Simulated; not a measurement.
# Cd4Au4Yb4, r2SCAN +U: a self-consistent calculation at fixed positions

Program: an electronic-structure code (development build), plane waves with its own PAW datasets. The cell is a known structure type with other elements put in, at an estimated volume. It was generated, and needn't be a real material.

## Input

Lengths are in Å, energies in eV and positions fractional. Keys for the starting density, mixing and convergence are left out.

```yaml
crystal:
  lattice:
    - [7.127677, 0.0, 0.0]
    - [0.0, 4.252727, 0.0]
    - [0.0, 0.0, 8.292342]
  atoms:
    - { symbol: Cd, position: [0.1453, 0.25, 0.062] }
    - { symbol: Cd, position: [0.3547, 0.75, 0.562] }
    - { symbol: Cd, position: [0.6453, 0.25, 0.438] }
    - { symbol: Cd, position: [0.8547, 0.75, 0.938] }
    - { symbol: Au, position: [0.26111, 0.25, 0.37497] }
    - { symbol: Au, position: [0.23889, 0.75, 0.87497] }
    - { symbol: Au, position: [0.76111, 0.25, 0.12503] }
    - { symbol: Au, position: [0.73889, 0.75, 0.62503] }
    - { symbol: Yb, position: [0.03654, 0.25, 0.68344] }
    - { symbol: Yb, position: [0.46346, 0.75, 0.18344] }
    - { symbol: Yb, position: [0.53654, 0.25, 0.81656] }
    - { symbol: Yb, position: [0.96346, 0.75, 0.31656] }
kpoints:
  mp_grid: { grid: [3, 4, 2], shift: [0.5, 0.5, 0.0] }
magnetization:
  spin_polarized: false
scf:
  occupations: { method: fermi_dirac, width: 0.0775 }
hamiltonian:
  pseudopotentials: { kind: paw }
  xc: r2scan
  hubbard:
    projectors: all-electron-ortho-atomic
    sites: [{ species: Cd, l: d, u_eff: 2.1 }]
basis:
  ecutwfc: 500
```

## Result

- Free energy: -140957.6750 eV per cell, -11746.4729 eV per atom (its zero depends on the PAW datasets)
- Energy extrapolated to zero smearing: -140957.5453 eV per cell
- Valence electrons: 252
- k-points at the start of the run: 8
- Spin: not polarised

Electrons near each atom are the smooth valence density's integral over a sphere (radii in Å: Cd 1.40, Au 1.40, Yb 1.40). The spheres may overlap, only waves up to 11 Å⁻¹ are summed, and the values aren't ionic charges.

| Atom | Electrons |
|---|---|
| Cd 1 | 18.99 |
| Cd 2 | 18.99 |
| Cd 3 | 18.99 |
| Cd 4 | 18.99 |
| Au 5 | 18.08 |
| Au 6 | 18.08 |
| Au 7 | 18.08 |
| Au 8 | 18.08 |
| Yb 9 | 22.07 |
| Yb 10 | 22.07 |
| Yb 11 | 22.07 |
| Yb 12 | 22.07 |

Eigenvalues of the Hubbard occupation matrices (for one spin):

- Cd 1 4d: 0.99 0.99 0.99 0.99 1.00
- Cd 2 4d: 0.99 0.99 0.99 0.99 1.00
- Cd 3 4d: 0.99 0.99 0.99 0.99 1.00
- Cd 4 4d: 0.99 0.99 0.99 0.99 1.00

Long-wave Fourier components of the smooth valence density, as its integral over the cell times exp(-iG·r), in electrons:

| h k l | d, Å | Re | Im |
|---|---|---|---|
| 1 0 1 | 5.405 | 9.69 | 0.00 |
| 1 0 -1 | 5.405 | 9.69 | 0.00 |
| 0 0 2 | 4.146 | -5.98 | 0.00 |
| 0 1 1 | 3.784 | 4.75 | 0.00 |
| 0 1 -1 | 3.784 | -4.75 | 0.00 |
| 1 0 2 | 3.584 | 8.21 | 0.00 |
| 1 0 -2 | 3.584 | -8.21 | 0.00 |
| 2 0 0 | 3.564 | -3.79 | 0.00 |
| 1 1 1 | 3.342 | 0.31 | 0.00 |
| 1 1 -1 | 3.342 | 0.31 | 0.00 |
| 1 -1 1 | 3.342 | -0.31 | 0.00 |
| 1 -1 -1 | 3.342 | -0.31 | 0.00 |
| 2 0 1 | 3.274 | 11.9 | 0.00 |
| 2 0 -1 | 3.274 | -11.9 | 0.00 |

This state isn't known to be the ground state.
